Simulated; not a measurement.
# P9B9, PBE: a self-consistent calculation at fixed positions

Program: an electronic-structure code (development build), plane waves with its own PAW datasets. The cell is a slab in vacuum. It was generated, and needn't be a real material.

## Input

Lengths are in Å, energies in eV and positions fractional. Keys for the starting density, mixing and convergence are left out.

```yaml
crystal:
  lattice:
    - [3.330454, 0.0, 0.0]
    - [1.687905, -2.849624, 0.0]
    - [0.0, 0.0, 39.68353492]
  atoms:
    - { symbol: P, position: [0.371606, 0.513686, 0.23682387] }
    - { symbol: P, position: [0.803872, 0.831238, 0.29959848] }
    - { symbol: P, position: [0.145956, 0.085169, 0.36525155] }
    - { symbol: P, position: [0.516337, 0.48401, 0.44494881] }
    - { symbol: P, position: [0.835829, 0.781407, 0.50671995] }
    - { symbol: P, position: [0.136566, 0.082735, 0.5771435] }
    - { symbol: P, position: [0.387799, 0.478791, 0.64117605] }
    - { symbol: P, position: [0.753642, 0.838497, 0.70329105] }
    - { symbol: P, position: [0.104237, 0.094834, 0.77654965] }
    - { symbol: B, position: [0.183536, 0.050678, 0.22345035] }
    - { symbol: B, position: [0.526299, 0.538021, 0.28258901] }
    - { symbol: B, position: [0.81106, 0.7662, 0.35575739] }
    - { symbol: B, position: [0.164316, 0.103611, 0.41942226] }
    - { symbol: B, position: [0.426637, 0.455331, 0.48554259] }
    - { symbol: B, position: [0.81563, 0.804263, 0.55439413] }
    - { symbol: B, position: [0.16314, 0.137473, 0.62460661] }
    - { symbol: B, position: [0.462799, 0.463198, 0.69360454] }
    - { symbol: B, position: [0.855575, 0.843149, 0.75947294] }
kpoints:
  mp_grid: { grid: [6, 6, 1], shift: [0.0, 0.5, 0.0] }
magnetization:
  spin_polarized: false
scf:
  occupations: { method: fermi_dirac }
hamiltonian:
  pseudopotentials: { kind: paw }
  xc: pbe
basis:
  ecutwfc: 420
efield:
  axis: 3
  dipole_correction: true
```

## Result

- Free energy: -8199.3202 eV per cell, -455.5178 eV per atom (its zero depends on the PAW datasets)
- Energy extrapolated to zero smearing: -8199.2477 eV per cell
- Valence electrons: 72
- k-points at the start of the run: 18
- Spin: not polarised

Electrons near each atom are the smooth valence density's integral over a sphere (radii in Å: P 1.39, B 1.15). The spheres may overlap, only waves up to 11 Å⁻¹ are summed, and the values aren't ionic charges.

| Atom | Electrons |
|---|---|
| P 1 | 5.34 |
| P 2 | 4.94 |
| P 3 | 5.05 |
| P 4 | 5.18 |
| P 5 | 4.99 |
| P 6 | 4.93 |
| P 7 | 5.04 |
| P 8 | 5.03 |
| P 9 | 4.90 |
| B 10 | 3.07 |
| B 11 | 3.22 |
| B 12 | 3.11 |
| B 13 | 2.70 |
| B 14 | 3.42 |
| B 15 | 3.01 |
| B 16 | 3.28 |
| B 17 | 3.20 |
| B 18 | 3.11 |

Long-wave Fourier components of the smooth valence density, as its integral over the cell times exp(-iG·r), in electrons:

| h k l | d, Å | Re | Im |
|---|---|---|---|
| 0 0 1 | 39.684 | -35.5 | -0.10 |
| 0 0 2 | 19.842 | -12.2 | -0.58 |
| 0 0 3 | 13.228 | 6.91 | 1.28 |
| 0 0 4 | 9.921 | 10.1 | -0.08 |
| 0 0 5 | 7.937 | -0.33 | -1.97 |
| 0 0 6 | 6.614 | -5.16 | 1.53 |
| 0 0 7 | 5.669 | -4.73 | 0.17 |
| 0 0 8 | 4.960 | 3.16 | 0.94 |
| 0 0 9 | 4.409 | 4.95 | -3.26 |
| 0 0 10 | 3.968 | -0.39 | 2.36 |
| 0 0 11 | 3.608 | -2.79 | 0.82 |
| 0 0 12 | 3.307 | -4.84 | -2.19 |
| 0 0 13 | 3.053 | 3.16 | 0.62 |
| 1 1 0 | 2.885 | 1.91 | 0.62 |

This state isn't known to be the ground state.
